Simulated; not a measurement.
# Cl8Lu4Zn2, PBEsol: a self-consistent calculation at fixed positions

Program: an electronic-structure code (development build), plane waves with its own PAW datasets. The cell is a slab in vacuum. It was generated, and needn't be a real material.

## Input

Lengths are in Å, energies in eV and positions fractional. Keys for the starting density, mixing and convergence are left out.

```yaml
crystal:
  lattice:
    - [7.701741, 0.0, 0.0]
    - [-3.931481, -6.70196, 0.0]
    - [0.0, 0.0, 17.915509]
  atoms:
    - { symbol: Cl, position: [0.35019, 0.738278, 0.075153] }
    - { symbol: Cl, position: [0.830623, 0.696203, 0.068481] }
    - { symbol: Cl, position: [0.806963, 0.167408, 0.070038] }
    - { symbol: Cl, position: [0.955219, 0.505256, 0.251767] }
    - { symbol: Cl, position: [0.496957, 0.035873, 0.232828] }
    - { symbol: Cl, position: [0.937359, 0.01164, 0.234644] }
    - { symbol: Cl, position: [0.292696, 0.193961, 0.070207] }
    - { symbol: Cl, position: [0.48938, 0.522135, 0.249006] }
    - { symbol: Lu, position: [0.680106, 0.388572, 0.156874] }
    - { symbol: Lu, position: [0.802547, 0.65618, 0.321697] }
    - { symbol: Lu, position: [0.110337, 0.821193, 0.161218] }
    - { symbol: Lu, position: [0.679431, 0.900823, 0.149555] }
    - { symbol: Zn, position: [0.136741, 0.343436, 0.042104] }
    - { symbol: Zn, position: [0.136697, 0.359073, 0.286751] }
kpoints:
  mp_grid: { grid: [3, 3, 1], shift: [0.0, 0.0, 0.0] }
magnetization:
  spin_polarized: false
scf:
  occupations: { method: gaussian, width: 0.0117 }
  lower_state_search: "off"
hamiltonian:
  pseudopotentials: { kind: paw }
  xc: pbesol
basis:
  ecutwfc: 420
```

## Result

- Free energy: -73505.0764 eV per cell, -5250.3626 eV per atom (its zero depends on the PAW datasets)
- Energy extrapolated to zero smearing: -73505.0754 eV per cell
- Valence electrons: 180
- k-points at the start of the run: 5
- Spin: not polarised

Electrons near each atom are the smooth valence density's integral over a sphere (radii in Å: Cl 1.28, Lu 1.40, Zn 1.40). The spheres may overlap, only waves up to 11 Å⁻¹ are summed, and the values aren't ionic charges.

| Atom | Electrons |
|---|---|
| Cl 1 | 6.23 |
| Cl 2 | 6.28 |
| Cl 3 | 6.39 |
| Cl 4 | 6.45 |
| Cl 5 | 6.24 |
| Cl 6 | 6.37 |
| Cl 7 | 6.28 |
| Cl 8 | 6.30 |
| Lu 9 | 22.98 |
| Lu 10 | 22.97 |
| Lu 11 | 22.94 |
| Lu 12 | 23.26 |
| Zn 13 | 11.43 |
| Zn 14 | 11.23 |

Long-wave Fourier components of the smooth valence density, as its integral over the cell times exp(-iG·r), in electrons:

| h k l | d, Å | Re | Im |
|---|---|---|---|
| 0 0 1 | 17.916 | 65.3 | -137 |
| 0 0 2 | 8.958 | -51.1 | -70.3 |
| 1 -1 0 | 6.713 | 11.4 | -17.1 |
| 0 1 0 | 6.702 | -12.2 | 20.3 |
| 1 0 0 | 6.643 | 18.9 | 34.8 |
| 1 -1 1 | 6.286 | -27.5 | -2.88 |
| 1 -1 -1 | 6.286 | 13.9 | 13.8 |
| 0 1 1 | 6.277 | 32.7 | 6.04 |
| 0 1 -1 | 6.277 | -10.5 | -13.7 |
| 1 0 1 | 6.229 | 33.3 | -12.6 |
| 1 0 -1 | 6.229 | -33.3 | 14.2 |
| 0 0 3 | 5.972 | -27.0 | -7.74 |
| 1 -1 2 | 5.372 | -6.45 | 36.5 |
| 1 -1 -2 | 5.372 | -0.20 | 4.99 |

This state isn't known to be the ground state.
